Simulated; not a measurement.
# Se16Cr4Nb8, r2SCAN +U: a self-consistent calculation at fixed positions

Program: an electronic-structure code (development build), plane waves with its own PAW datasets. The cell is strained, with displaced atoms. It was generated, and needn't be a real material.

## Input

Lengths are in Å, energies in eV and positions fractional. Keys for the starting density, mixing and convergence are left out.

```yaml
crystal:
  lattice:
    - [0.051404, 7.014681, -0.016516]
    - [7.027248, -1.701875, -0.071118]
    - [-0.80607, 1.772849, -10.974041]
  atoms:
    - { symbol: Se, position: [0.298184, 0.621597, 0.340275] }
    - { symbol: Se, position: [0.336894, 0.099428, 0.854106] }
    - { symbol: Se, position: [0.808613, 0.616509, 0.349663] }
    - { symbol: Se, position: [0.823188, 0.122907, 0.878857] }
    - { symbol: Se, position: [0.19287, 0.868094, 0.147782] }
    - { symbol: Se, position: [0.198507, 0.387979, 0.646058] }
    - { symbol: Se, position: [0.698278, 0.878726, 0.148237] }
    - { symbol: Se, position: [0.694791, 0.375753, 0.671996] }
    - { symbol: Cr, position: [0.997237, 0.989695, 0.009425], spin: 3.0 }
    - { symbol: Cr, position: [0.996615, 0.498461, 0.499782], spin: 3.0 }
    - { symbol: Cr, position: [0.463581, 0.002093, 0.996599], spin: 3.0 }
    - { symbol: Cr, position: [0.488602, 0.507757, 0.492572], spin: 3.0 }
    - { symbol: Se, position: [0.474052, 0.183794, 0.379866] }
    - { symbol: Se, position: [0.430656, 0.675856, 0.870753] }
    - { symbol: Se, position: [0.944403, 0.182077, 0.372788] }
    - { symbol: Se, position: [0.940844, 0.721232, 0.887324] }
    - { symbol: Se, position: [0.075573, 0.345747, 0.106301] }
    - { symbol: Se, position: [0.048892, 0.801507, 0.628294] }
    - { symbol: Se, position: [0.546431, 0.319263, 0.11537] }
    - { symbol: Se, position: [0.558361, 0.840681, 0.634795] }
    - { symbol: Nb, position: [0.149719, 0.923292, 0.372514], spin: 1.0 }
    - { symbol: Nb, position: [0.113469, 0.409022, 0.895156], spin: 1.0 }
    - { symbol: Nb, position: [0.612301, 0.92886, 0.413117], spin: 1.0 }
    - { symbol: Nb, position: [0.609627, 0.418276, 0.922164], spin: 1.0 }
    - { symbol: Nb, position: [0.389602, 0.579613, 0.112924], spin: 1.0 }
    - { symbol: Nb, position: [0.405686, 0.102393, 0.593985], spin: 1.0 }
    - { symbol: Nb, position: [0.892598, 0.592672, 0.09085], spin: 1.0 }
    - { symbol: Nb, position: [0.887172, 0.076668, 0.594697], spin: 1.0 }
kpoints:
  mp_grid: { grid: [3, 3, 2], shift: [0.5, 0.0, 0.0] }
magnetization:
  spin_polarized: true
scf:
  occupations: { method: fermi_dirac }
hamiltonian:
  pseudopotentials: { kind: paw }
  xc: r2scan
  hubbard:
    projectors: all-electron-ortho-atomic
    sites: [{ species: Cr, l: d, u_eff: 1.14 }]
basis:
  ecutwfc: 500
```

## Result

- Free energy: -137707.9314 eV per cell, -4918.1404 eV per atom (its zero depends on the PAW datasets)
- Energy extrapolated to zero smearing: -137707.7512 eV per cell
- Valence electrons: 416
- k-points at the start of the run: 10
- Spin: collinear

Electrons near each atom are the smooth valence density's integral over a sphere (radii in Å: Se 1.40, Cr 1.40, Nb 1.40). The spheres may overlap, only waves up to 11 Å⁻¹ are summed, and the values aren't ionic charges. The spin moments are the program's own, from other spheres that don't overlap.

| Atom | Electrons | Spin moment, μB |
|---|---|---|
| Se 1 | 15.32 | -0.07 |
| Se 2 | 15.33 | -0.06 |
| Se 3 | 15.17 | -0.09 |
| Se 4 | 15.26 | -0.06 |
| Se 5 | 15.46 | -0.05 |
| Se 6 | 15.24 | -0.07 |
| Se 7 | 15.23 | -0.06 |
| Se 8 | 15.16 | -0.07 |
| Cr 9 | 13.56 | 2.94 |
| Cr 10 | 13.23 | 3.30 |
| Cr 11 | 13.53 | 2.98 |
| Cr 12 | 13.19 | 3.44 |
| Se 13 | 15.49 | -0.03 |
| Se 14 | 15.21 | -0.04 |
| Se 15 | 15.27 | -0.04 |
| Se 16 | 15.35 | -0.04 |
| Se 17 | 15.52 | -0.03 |
| Se 18 | 15.14 | -0.04 |
| Se 19 | 15.57 | -0.02 |
| Se 20 | 15.34 | -0.03 |
| Nb 21 | 11.32 | -0.29 |
| Nb 22 | 11.41 | 0.10 |
| Nb 23 | 11.53 | -0.06 |
| Nb 24 | 11.53 | 0.00 |
| Nb 25 | 11.57 | -0.02 |
| Nb 26 | 11.44 | -0.05 |
| Nb 27 | 11.50 | -0.09 |
| Nb 28 | 11.27 | 0.05 |

Long-wave Fourier components of the smooth valence density, as the integral over the cell of the density times exp(-iG·r), in electrons:

| h k l | d, Å | Re | Im |
|---|---|---|---|
| 0 0 1 | 10.978 | 8.93 | -2.96 |
| 0 1 0 | 7.026 | 1.22 | 3.19 |
| 1 0 0 | 6.760 | -3.53 | -3.86 |
| 1 0 1 | 6.163 | 1.03 | -4.85 |
| 0 1 -1 | 6.097 | -10.9 | 0.01 |
| 0 1 1 | 5.753 | 20.6 | 5.82 |
| 1 -1 0 | 5.502 | -7.86 | -3.36 |
| 0 0 2 | 5.489 | 47.0 | 1.48 |
| 1 0 -1 | 5.420 | 6.41 | -0.77 |
| 1 -1 1 | 5.283 | 5.87 | -7.59 |
| 1 -1 -1 | 4.620 | 7.76 | -5.06 |
| 1 0 2 | 4.595 | 1.15 | 2.55 |
| 0 1 -2 | 4.466 | -0.82 | -15.7 |
| 1 1 0 | 4.417 | 0.10 | 13.1 |

This state isn't known to be the ground state.
